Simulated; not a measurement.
# KTiS2, r2SCAN +U: a self-consistent calculation at fixed positions

Program: an electronic-structure code (development build), plane waves with its own PAW datasets. The cell is a known structure type with other elements put in, at an estimated volume. It was generated, and needn't be a real material.

## Input

Lengths are in Å, energies in eV and positions fractional. Keys for the starting density, mixing and convergence are left out.

```yaml
crystal:
  lattice:
    - [1.922849, 3.330468, 0.0]
    - [-1.922849, 3.330468, 0.0]
    - [0.0, -2.220312, 7.04156]
  atoms:
    - { symbol: K, position: [0.0, 0.0, 0.0] }
    - { symbol: Ti, position: [0.5, 0.5, 0.5] }
    - { symbol: S, position: [0.23376, 0.23376, 0.70128] }
    - { symbol: S, position: [0.76624, 0.76624, 0.29872] }
kpoints:
  mp_grid: { grid: [6, 6, 3], shift: [0.0, 0.0, 0.0] }
magnetization:
  spin_polarized: false
scf:
  occupations: { method: fermi_dirac }
  lower_state_search: "off"
hamiltonian:
  pseudopotentials: { kind: paw }
  xc: r2scan
  hubbard:
    projectors: all-electron-ortho-atomic
    sites: [{ species: Ti, l: d, u_eff: 5.38 }]
basis:
  ecutwfc: 500
```

## Result

- Free energy: -5859.9911 eV per cell, -1464.9978 eV per atom (its zero depends on the PAW datasets)
- Energy extrapolated to zero smearing: -5859.9396 eV per cell
- Valence electrons: 33
- k-points at the start of the run: 34
- Spin: not polarised

Electrons near each atom are the smooth valence density's integral over a sphere (radii in Å: K 1.40, Ti 1.40, S 1.32). The spheres may overlap, only waves up to 11 Å⁻¹ are summed, and the values aren't ionic charges.

| Atom | Electrons |
|---|---|
| K 1 | 7.90 |
| Ti 2 | 10.44 |
| S 3 | 5.41 |
| S 4 | 5.41 |

Eigenvalues of the Hubbard occupation matrices (for one spin):

- Ti 2 3d: 0.05 0.05 0.24 0.24 0.57

Long-wave Fourier components of the smooth valence density, as its integral over the cell times exp(-iG·r), in electrons:

| h k l | d, Å | Re | Im |
|---|---|---|---|
| 0 0 1 | 7.042 | -5.94 | 0.00 |
| 0 0 2 | 3.521 | 7.99 | 0.00 |
| 1 0 0 | 3.290 | -1.56 | 0.00 |
| 1 1 -1 | 3.290 | -1.56 | 0.00 |
| 0 1 0 | 3.290 | -1.56 | 0.00 |
| 1 0 -1 | 3.176 | 6.99 | 0.00 |
| 1 1 0 | 3.176 | 6.98 | 0.00 |
| 0 1 -1 | 3.176 | 6.99 | 0.00 |
| 1 0 1 | 2.817 | 15.9 | 0.00 |
| 0 1 1 | 2.817 | 15.9 | 0.00 |
| 1 1 -2 | 2.817 | 15.9 | 0.00 |
| 1 0 -2 | 2.615 | 0.06 | 0.00 |
| 1 1 1 | 2.615 | 0.07 | 0.00 |
| 0 1 -2 | 2.615 | 0.06 | 0.00 |

A later search on this cell and these settings reached a state 29 meV per atom lower, so the state above isn't the ground state.
